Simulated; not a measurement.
# Pd2Ge2, a composed functional: a self-consistent calculation at fixed positions

Program: an electronic-structure code (development build), plane waves with its own PAW datasets. The cell is a known structure type with other elements put in, then strained and with its atoms displaced. It was generated, and needn't be a real material.

## Input

Lengths are in Å, energies in eV and positions fractional. Keys for the starting density, mixing and convergence are left out.

```yaml
crystal:
  lattice:
    - [1.874816, 3.247098, 0.000298]
    - [-1.874943, 3.247171, 0.000166]
    - [0.000187, 0.000378, 5.304246]
  atoms:
    - { symbol: Pd, position: [0.988566, 0.026248, 0.972777] }
    - { symbol: Pd, position: [0.000816, 0.027291, 0.484156] }
    - { symbol: Ge, position: [0.287, 0.368899, 0.221097] }
    - { symbol: Ge, position: [0.655268, 0.671431, 0.72854] }
kpoints:
  mp_grid: { grid: [6, 6, 4], shift: [0.0, 0.0, 0.0] }
magnetization:
  spin_polarized: false
scf:
  occupations: { method: fermi_dirac }
  lower_state_search: "off"
hamiltonian:
  pseudopotentials: { kind: paw }
  xc: { exchange: { rpbe: 0.66, b88: 0.34 }, correlation: pbe }
basis:
  ecutwfc: 420
```

## Result

- Free energy: -22573.3824 eV per cell, -5643.3456 eV per atom (its zero depends on the PAW datasets)
- Energy extrapolated to zero smearing: -22573.3518 eV per cell
- Valence electrons: 64
- k-points at the start of the run: 76
- Spin: not polarised

Electrons near each atom are the smooth valence density's integral over a sphere (radii in Å: Pd 1.40, Ge 1.40). The spheres may overlap, only waves up to 11 Å⁻¹ are summed, and the values aren't ionic charges.

| Atom | Electrons |
|---|---|
| Pd 1 | 17.65 |
| Pd 2 | 17.62 |
| Ge 3 | 13.09 |
| Ge 4 | 13.16 |

Long-wave Fourier components of the smooth valence density, as its integral over the cell times exp(-iG·r), in electrons:

| h k l | d, Å | Re | Im |
|---|---|---|---|
| 0 0 1 | 5.304 | 0.41 | 1.19 |
| 0 1 0 | 3.247 | 12.7 | -2.66 |
| 1 0 0 | 3.247 | 16.7 | -0.65 |
| 1 1 0 | 3.247 | 14.1 | -3.90 |
| 1 0 1 | 2.770 | -16.3 | -4.05 |
| 1 1 1 | 2.770 | 15.2 | 4.98 |
| 0 1 1 | 2.770 | -15.1 | 0.37 |
| 0 1 -1 | 2.769 | 13.8 | -4.79 |
| 1 0 -1 | 2.769 | 16.6 | 0.45 |
| 1 1 -1 | 2.769 | -15.8 | 1.78 |
| 0 0 2 | 2.652 | 3.13 | 0.01 |
| 1 0 2 | 2.054 | 19.2 | 7.11 |
| 1 1 2 | 2.054 | 22.7 | 5.02 |
| 0 1 2 | 2.054 | 23.1 | 3.08 |

This state isn't known to be the ground state.
